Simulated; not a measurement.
# W3YbB, r2SCAN: a self-consistent calculation at fixed positions

Program: an electronic-structure code (development build), plane waves with its own PAW datasets. The cell is a known structure type with other elements put in, at an estimated volume. It was generated, and needn't be a real material.

## Input

Lengths are in Å, energies in eV and positions fractional. Keys for the starting density, mixing and convergence are left out.

```yaml
crystal:
  lattice:
    - [4.24701, 0.0, 0.0]
    - [0.0, 4.24701, 0.0]
    - [0.0, 0.0, 4.24701]
  atoms:
    - { symbol: W, position: [0.0, 0.5, 0.5] }
    - { symbol: W, position: [0.5, 0.0, 0.5] }
    - { symbol: W, position: [0.5, 0.5, 0.0] }
    - { symbol: Yb, position: [0.0, 0.0, 0.0] }
    - { symbol: B, position: [0.5, 0.5, 0.5] }
kpoints:
  mp_grid: { grid: [4, 4, 4], shift: [0.0, 0.0, 0.0] }
magnetization:
  spin_polarized: false
scf:
  occupations: { method: fermi_dirac, width: 0.0673 }
  lower_state_search: standard
hamiltonian:
  pseudopotentials: { kind: paw }
  xc: r2scan
basis:
  ecutwfc: 500
```

## Result

- Free energy: -45151.6781 eV per cell, -9030.3356 eV per atom (its zero depends on the PAW datasets)
- Energy extrapolated to zero smearing: -45151.6356 eV per cell
- Valence electrons: 69
- k-points at the start of the run: 10
- Spin: not polarised

Electrons near each atom are the smooth valence density's integral over a sphere (radii in Å: W 1.40, Yb 1.40, B 1.15). The spheres may overlap, only waves up to 11 Å⁻¹ are summed, and the values aren't ionic charges.

| Atom | Electrons |
|---|---|
| W 1 | 12.62 |
| W 2 | 12.62 |
| W 3 | 12.62 |
| Yb 4 | 22.38 |
| B 5 | 3.83 |

Long-wave Fourier components of the smooth valence density, as its integral over the cell times exp(-iG·r), in electrons:

| h k l | d, Å | Re | Im |
|---|---|---|---|
| 0 0 1 | 4.247 | 7.36 | 0.00 |
| 0 1 0 | 4.247 | 7.36 | 0.00 |
| 1 0 0 | 4.247 | 7.36 | 0.00 |
| 0 1 1 | 3.003 | 10.6 | 0.00 |
| 0 1 -1 | 3.003 | 10.6 | 0.00 |
| 1 0 1 | 3.003 | 10.6 | 0.00 |
| 1 0 -1 | 3.003 | 10.6 | 0.00 |
| 1 1 0 | 3.003 | 10.6 | 0.00 |
| 1 -1 0 | 3.003 | 10.6 | 0.00 |
| 1 1 1 | 2.452 | 29.9 | 0.00 |
| 1 1 -1 | 2.452 | 29.9 | 0.00 |
| 1 -1 1 | 2.452 | 29.9 | 0.00 |
| 1 -1 -1 | 2.452 | 29.9 | 0.00 |
| 0 0 2 | 2.123 | 26.3 | 0.00 |

This state isn't known to be the ground state.
